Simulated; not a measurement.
# I2Cs2Sm2, PBE: a self-consistent calculation at fixed positions

Program: an electronic-structure code (development build), plane waves with its own PAW datasets. The cell is a known structure type with other elements put in, at an estimated volume. It was generated, and needn't be a real material.

## Input

Lengths are in Å, energies in eV and positions fractional. Keys for the starting density, mixing and convergence are left out.

```yaml
crystal:
  lattice:
    - [5.305198, 0.0, 0.0]
    - [0.0, 5.305198, 0.0]
    - [0.0, 0.0, 8.479692]
  atoms:
    - { symbol: I, position: [0.25, 0.25, 0.175] }
    - { symbol: I, position: [0.75, 0.75, 0.825] }
    - { symbol: Cs, position: [0.75, 0.25, 0.0] }
    - { symbol: Cs, position: [0.25, 0.75, 0.0] }
    - { symbol: Sm, position: [0.25, 0.25, 0.679] }
    - { symbol: Sm, position: [0.75, 0.75, 0.321] }
kpoints:
  mp_grid: { grid: [4, 4, 2], shift: [0.0, 0.0, 0.5] }
magnetization:
  spin_polarized: false
scf:
  occupations: { method: methfessel_paxton, width: 0.0318 }
  lower_state_search: "off"
hamiltonian:
  pseudopotentials: { kind: paw }
  xc: pbe
basis:
  ecutwfc: 420
```

## Result

- Free energy: -42842.3966 eV per cell, -7140.3994 eV per atom (its zero depends on the PAW datasets)
- Energy extrapolated to zero smearing: -42842.3973 eV per cell
- Valence electrons: 84
- k-points at the start of the run: 6
- Spin: not polarised

Electrons near each atom are the smooth valence density's integral over a sphere (radii in Å: I 1.40, Cs 1.40, Sm 1.40). The spheres may overlap, only waves up to 11 Å⁻¹ are summed, and the values aren't ionic charges.

| Atom | Electrons |
|---|---|
| I 1 | 15.27 |
| I 2 | 15.27 |
| Cs 3 | 6.89 |
| Cs 4 | 6.89 |
| Sm 5 | 13.64 |
| Sm 6 | 13.64 |

Long-wave Fourier components of the smooth valence density, as its integral over the cell times exp(-iG·r), in electrons:

| h k l | d, Å | Re | Im |
|---|---|---|---|
| 0 0 1 | 8.480 | 17.1 | 0.00 |
| 0 1 1 | 4.497 | -2.62 | 0.00 |
| 0 1 -1 | 4.497 | 2.62 | 0.00 |
| 1 0 1 | 4.497 | -2.62 | 0.00 |
| 1 0 -1 | 4.497 | 2.62 | 0.00 |
| 0 0 2 | 4.240 | -19.0 | 0.00 |
| 1 1 0 | 3.751 | -36.1 | 0.00 |
| 1 -1 0 | 3.751 | 36.1 | 0.00 |
| 1 1 1 | 3.431 | 5.55 | 0.00 |
| 1 1 -1 | 3.431 | 5.55 | 0.00 |
| 1 -1 1 | 3.431 | -5.55 | 0.00 |
| 1 -1 -1 | 3.431 | -5.55 | 0.00 |
| 0 1 2 | 3.312 | -32.6 | 0.00 |
| 0 1 -2 | 3.312 | 32.6 | 0.00 |

A later search on this cell and these settings reached a state 28 meV per atom lower, so the state above isn't the ground state.
